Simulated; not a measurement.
# Li4C4N4, r2SCAN: a self-consistent calculation at fixed positions

Program: an electronic-structure code (development build), plane waves with its own PAW datasets. The cell is a slab in vacuum. It was generated, and needn't be a real material.

## Input

Lengths are in Å, energies in eV and positions fractional. Keys for the starting density, mixing and convergence are left out.

```yaml
crystal:
  lattice:
    - [8.9464, 0.0, 0.0]
    - [-0.221055, 3.897969, 0.0]
    - [0.0, 0.0, 16.1975]
  atoms:
    - { symbol: Li, position: [0.364524, 0.288735, 0.31226] }
    - { symbol: Li, position: [0.631392, 0.759015, 0.341636] }
    - { symbol: Li, position: [0.129331, 0.769134, 0.116893] }
    - { symbol: Li, position: [0.890292, 0.295912, 0.138991] }
    - { symbol: C, position: [0.203409, 0.272678, 0.231441] }
    - { symbol: C, position: [0.80602, 0.730769, 0.01767] }
    - { symbol: C, position: [0.317496, 0.736604, 0.030428] }
    - { symbol: C, position: [0.684402, 0.291087, 0.216519] }
    - { symbol: "N", position: [0.079162, 0.288991, 0.185018] }
    - { symbol: "N", position: [0.90904, 0.789612, 0.062185] }
    - { symbol: "N", position: [0.403176, 0.819756, 0.376516] }
    - { symbol: "N", position: [0.594596, 0.320565, 0.267725] }
kpoints:
  mp_grid: { grid: [2, 5, 1], shift: [0.5, 0.0, 0.0] }
magnetization:
  spin_polarized: false
scf:
  occupations: { method: fermi_dirac }
  lower_state_search: "off"
hamiltonian:
  pseudopotentials: { kind: paw }
  xc: r2scan
basis:
  ecutwfc: 500
```

## Result

- Free energy: -3352.8787 eV per cell, -279.4066 eV per atom (its zero depends on the PAW datasets)
- Energy extrapolated to zero smearing: -3352.6404 eV per cell
- Valence electrons: 48
- k-points at the start of the run: 5
- Spin: not polarised

Electrons near each atom are the smooth valence density's integral over a sphere (radii in Å: Li 1.40, C 1.06, N 1.02). The spheres may overlap, only waves up to 11 Å⁻¹ are summed, and the values aren't ionic charges.

| Atom | Electrons |
|---|---|
| Li 1 | 3.05 |
| Li 2 | 2.60 |
| Li 3 | 2.79 |
| Li 4 | 3.10 |
| C 5 | 3.88 |
| C 6 | 4.36 |
| C 7 | 2.88 |
| C 8 | 4.50 |
| N 9 | 5.00 |
| N 10 | 5.33 |
| N 11 | 4.29 |
| N 12 | 5.37 |

Long-wave Fourier components of the smooth valence density, as the integral over the cell of the density times exp(-iG·r), in electrons:

| h k l | d, Å | Re | Im |
|---|---|---|---|
| 0 0 1 | 16.198 | 12.9 | -32.9 |
| 1 0 0 | 8.932 | -0.07 | -0.01 |
| 0 0 2 | 8.099 | -7.53 | -6.48 |
| 1 0 1 | 7.822 | 11.4 | 5.58 |
| 1 0 -1 | 7.822 | 13.7 | 1.25 |
| 1 0 2 | 6.000 | 7.39 | -14.5 |
| 1 0 -2 | 6.000 | 3.45 | 17.6 |
| 0 0 3 | 5.399 | 5.94 | -1.06 |
| 1 0 3 | 4.621 | -11.9 | -3.81 |
| 1 0 -3 | 4.621 | -9.58 | 6.68 |
| 2 0 0 | 4.466 | -1.81 | 0.59 |
| 2 0 1 | 4.305 | -8.95 | 3.09 |
| 2 0 -1 | 4.305 | 2.34 | 3.32 |
| 0 0 4 | 4.049 | 3.11 | -4.71 |

This state isn't known to be the ground state.
